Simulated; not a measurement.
# Sc4CuLiO7, PBE: a self-consistent calculation at fixed positions

Program: an electronic-structure code (development build), plane waves with its own PAW datasets. The cell is a crystal's, with a point defect. It was generated, and needn't be a real material.

## Input

Lengths are in Å, energies in eV and positions fractional. Keys for the starting density, mixing and convergence are left out.

```yaml
crystal:
  lattice:
    - [-4.979446, 0.043649, 0.008024]
    - [0.043643, -4.913823, -0.17379]
    - [-0.03187, 2.674586, 6.384075]
  atoms:
    - { symbol: Sc, position: [0.947809, 0.384417, 0.737574] }
    - { symbol: Sc, position: [0.013571, 0.62813, 0.244237] }
    - { symbol: Sc, position: [0.534244, 0.810964, 0.723186] }
    - { symbol: Sc, position: [0.476287, 0.15426, 0.280051] }
    - { symbol: Cu, position: [0.004419, 0.0119, 0.981121] }
    - { symbol: Li, position: [0.529642, 0.517641, 0.952073] }
    - { symbol: O, position: [0.766582, 0.751798, 0.979248] }
    - { symbol: O, position: [0.741927, 0.225115, 0.961372] }
    - { symbol: O, position: [0.225859, 0.758696, 0.995602] }
    - { symbol: O, position: [0.999939, 0.149909, 0.343668] }
    - { symbol: O, position: [0.010925, 0.824549, 0.652779] }
    - { symbol: O, position: [0.492139, 0.756636, 0.381158] }
    - { symbol: O, position: [0.474349, 0.327447, 0.622441] }
kpoints:
  mp_grid: { grid: [4, 4, 3], shift: [0.0, 0.0, 0.5] }
magnetization:
  spin_polarized: false
scf:
  occupations: { method: gaussian, width: 0.0482 }
  lower_state_search: "off"
hamiltonian:
  pseudopotentials: { kind: paw }
  xc: pbe
total_charge: 2
basis:
  ecutwfc: 420
```

## Result

- Free energy: -19375.2717 eV per cell, -1490.4055 eV per atom (its zero depends on the PAW datasets)
- Energy extrapolated to zero smearing: -19375.2712 eV per cell
- Valence electrons: 106
- k-points at the start of the run: 26
- Spin: not polarised

Electrons near each atom are the smooth valence density's integral over a sphere (radii in Å: Sc 1.40, Cu 1.40, Li 1.40, O 0.95). The spheres may overlap, only waves up to 11 Å⁻¹ are summed, and the values aren't ionic charges.

| Atom | Electrons |
|---|---|
| Sc 1 | 9.38 |
| Sc 2 | 9.09 |
| Sc 3 | 9.40 |
| Sc 4 | 9.19 |
| Cu 5 | 20.56 |
| Li 6 | 5.15 |
| O 7 | 5.82 |
| O 8 | 5.72 |
| O 9 | 5.71 |
| O 10 | 5.47 |
| O 11 | 5.49 |
| O 12 | 5.47 |
| O 13 | 5.55 |

Long-wave Fourier components of the smooth valence density, as its integral over the cell times exp(-iG·r), in electrons:

| h k l | d, Å | Re | Im |
|---|---|---|---|
| 0 0 1 | 6.285 | 18.2 | 5.19 |
| 1 0 0 | 4.979 | 15.4 | 6.58 |
| 0 1 -1 | 4.681 | 15.6 | 7.56 |
| 0 1 0 | 4.465 | 14.5 | 6.90 |
| 1 0 1 | 3.907 | 11.9 | 6.57 |
| 1 0 -1 | 3.898 | 25.6 | 4.93 |
| 1 -1 1 | 3.441 | 1.88 | 2.78 |
| 1 1 -1 | 3.381 | 10.3 | -4.92 |
| 1 -1 0 | 3.349 | 4.16 | -1.15 |
| 0 1 -2 | 3.302 | 12.5 | -4.07 |
| 1 1 0 | 3.299 | 12.4 | -1.58 |
| 0 0 2 | 3.143 | 1.31 | 6.83 |
| 0 1 1 | 3.081 | 9.11 | 1.18 |
| 1 -1 2 | 2.769 | 11.9 | 2.40 |

This state isn't known to be the ground state.
